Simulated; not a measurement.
# Np2O4, r2SCAN: a self-consistent calculation at fixed positions

Program: an electronic-structure code (development build), plane waves with its own PAW datasets. The cell is a known structure type with other elements put in, at an estimated volume. It was generated, and needn't be a real material.

## Input

Lengths are in Å, energies in eV and positions fractional. Keys for the starting density, mixing and convergence are left out.

```yaml
crystal:
  lattice:
    - [2.7232151, 2.7232151, 0.0]
    - [-2.7232151, 2.7232151, 0.0]
    - [0.0, 0.0, 5.4464302]
  atoms:
    - { symbol: Np, position: [0.0, 0.0, 0.0], spin: 3.0 }
    - { symbol: Np, position: [0.5, 0.5, 0.5], spin: 3.0 }
    - { symbol: O, position: [0.5, 0.0, 0.25] }
    - { symbol: O, position: [0.0, 0.5, 0.75] }
    - { symbol: O, position: [0.5, 0.0, 0.75] }
    - { symbol: O, position: [0.0, 0.5, 0.25] }
kpoints:
  mp_grid: { grid: [5, 5, 4], shift: [0.0, 0.0, 0.5] }
magnetization:
  spin_polarized: true
scf:
  occupations: { method: fermi_dirac, width: 0.0185 }
hamiltonian:
  pseudopotentials: { kind: paw }
  xc: r2scan
basis:
  ecutwfc: 500
```

## Result

- Free energy: -31430.1860 eV per cell, -5238.3643 eV per atom (its zero depends on the PAW datasets)
- Energy extrapolated to zero smearing: -31430.1860 eV per cell
- Valence electrons: 54
- k-points at the start of the run: 50 (the crystal's symmetry wasn't imposed)
- Spin: collinear
- Total spin moment of the cell: about 6.0 μB

Electrons near each atom are the smooth valence density's integral over a sphere (radii in Å: Np 1.40, O 0.95). The spheres may overlap, only waves up to 11 Å⁻¹ are summed, and the values aren't ionic charges. The spin moments are the program's own, from other spheres that don't overlap.

| Atom | Electrons | Spin moment, μB |
|---|---|---|
| Np 1 | 12.04 | 2.69 |
| Np 2 | 12.04 | 2.69 |
| O 3 | 5.76 | -0.02 |
| O 4 | 5.76 | -0.02 |
| O 5 | 5.76 | -0.02 |
| O 6 | 5.76 | -0.02 |

Long-wave Fourier components of the smooth valence density, as the integral over the cell of the density times exp(-iG·r), in electrons:

| h k l | d, Å | Re | Im |
|---|---|---|---|
| 0 1 1 | 3.144 | 13.9 | 0.00 |
| 0 1 -1 | 3.144 | 13.9 | 0.00 |
| 1 0 1 | 3.144 | 13.9 | 0.00 |
| 1 0 -1 | 3.144 | 13.9 | 0.00 |
| 0 0 2 | 2.723 | -5.85 | 0.00 |
| 1 1 0 | 2.723 | -5.85 | 0.00 |
| 1 -1 0 | 2.723 | -5.85 | 0.00 |
| 0 2 0 | 1.926 | 16.7 | 0.00 |
| 1 1 2 | 1.926 | 16.7 | 0.00 |
| 1 1 -2 | 1.926 | 16.7 | 0.00 |
| 1 -1 2 | 1.926 | 16.7 | 0.00 |
| 1 -1 -2 | 1.926 | 16.7 | 0.00 |
| 2 0 0 | 1.926 | 16.7 | 0.00 |
| 0 1 3 | 1.642 | 2.78 | 0.00 |

This state isn't known to be the ground state. An open f shell has many self-consistent states, and a run often ends in a higher one.
